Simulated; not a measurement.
# Bi2O2I2, PBE: a self-consistent calculation at fixed positions

Program: an electronic-structure code (development build), plane waves with its own PAW datasets. The cell is strained, with displaced atoms. It was generated, and needn't be a real material.

## Input

Lengths are in Å, energies in eV and positions fractional. Keys for the starting density, mixing and convergence are left out.

```yaml
crystal:
  lattice:
    - [3.998052, 0.017966, -0.002175]
    - [0.017966, 3.987634, -0.010307]
    - [-0.004986, -0.023626, 9.726916]
  atoms:
    - { symbol: Bi, position: [0.234204, 0.254505, 0.135534] }
    - { symbol: Bi, position: [0.751927, 0.741293, 0.864679] }
    - { symbol: O, position: [0.249401, 0.74852, 0.999738] }
    - { symbol: O, position: [0.74661, 0.241955, 0.004626] }
    - { symbol: I, position: [0.251785, 0.232422, 0.668021] }
    - { symbol: I, position: [0.75662, 0.74639, 0.329054] }
kpoints:
  mp_grid: { grid: [5, 5, 2], shift: [0.0, 0.0, 0.5] }
magnetization:
  spin_polarized: false
scf:
  occupations: { method: fermi_dirac, width: 0.1287 }
  lower_state_search: "off"
hamiltonian:
  pseudopotentials: { kind: paw }
  xc: pbe
basis:
  ecutwfc: 420
```

## Result

- Free energy: -40954.4736 eV per cell, -6825.7456 eV per atom (its zero depends on the PAW datasets)
- Energy extrapolated to zero smearing: -40954.4734 eV per cell
- Valence electrons: 76
- k-points at the start of the run: 25
- Spin: not polarised

Electrons near each atom are the smooth valence density's integral over a sphere (radii in Å: Bi 1.40, O 0.95, I 1.40). The spheres may overlap, only waves up to 11 Å⁻¹ are summed, and the values aren't ionic charges.

| Atom | Electrons |
|---|---|
| Bi 1 | 12.56 |
| Bi 2 | 12.53 |
| O 3 | 5.59 |
| O 4 | 5.59 |
| I 5 | 15.08 |
| I 6 | 15.09 |

Long-wave Fourier components of the smooth valence density, as its integral over the cell times exp(-iG·r), in electrons:

| h k l | d, Å | Re | Im |
|---|---|---|---|
| 0 0 1 | 9.727 | 14.4 | -0.32 |
| 0 0 2 | 4.863 | -6.62 | -0.56 |
| 1 0 0 | 3.998 | 1.39 | 0.04 |
| 0 1 0 | 3.987 | 0.47 | 0.07 |
| 1 0 -1 | 3.699 | -6.36 | 1.39 |
| 1 0 1 | 3.696 | 7.20 | -0.93 |
| 0 1 -1 | 3.696 | -7.21 | -1.02 |
| 0 1 1 | 3.683 | 5.57 | 1.34 |
| 0 0 3 | 3.242 | 16.8 | 0.23 |
| 0 1 -2 | 3.091 | 33.6 | 1.09 |
| 1 0 -2 | 3.090 | 32.8 | -0.09 |
| 1 0 2 | 3.087 | -33.5 | -0.52 |
| 0 1 2 | 3.076 | -33.8 | -1.71 |
| 1 1 0 | 2.836 | -25.2 | -1.24 |

This state isn't known to be the ground state.
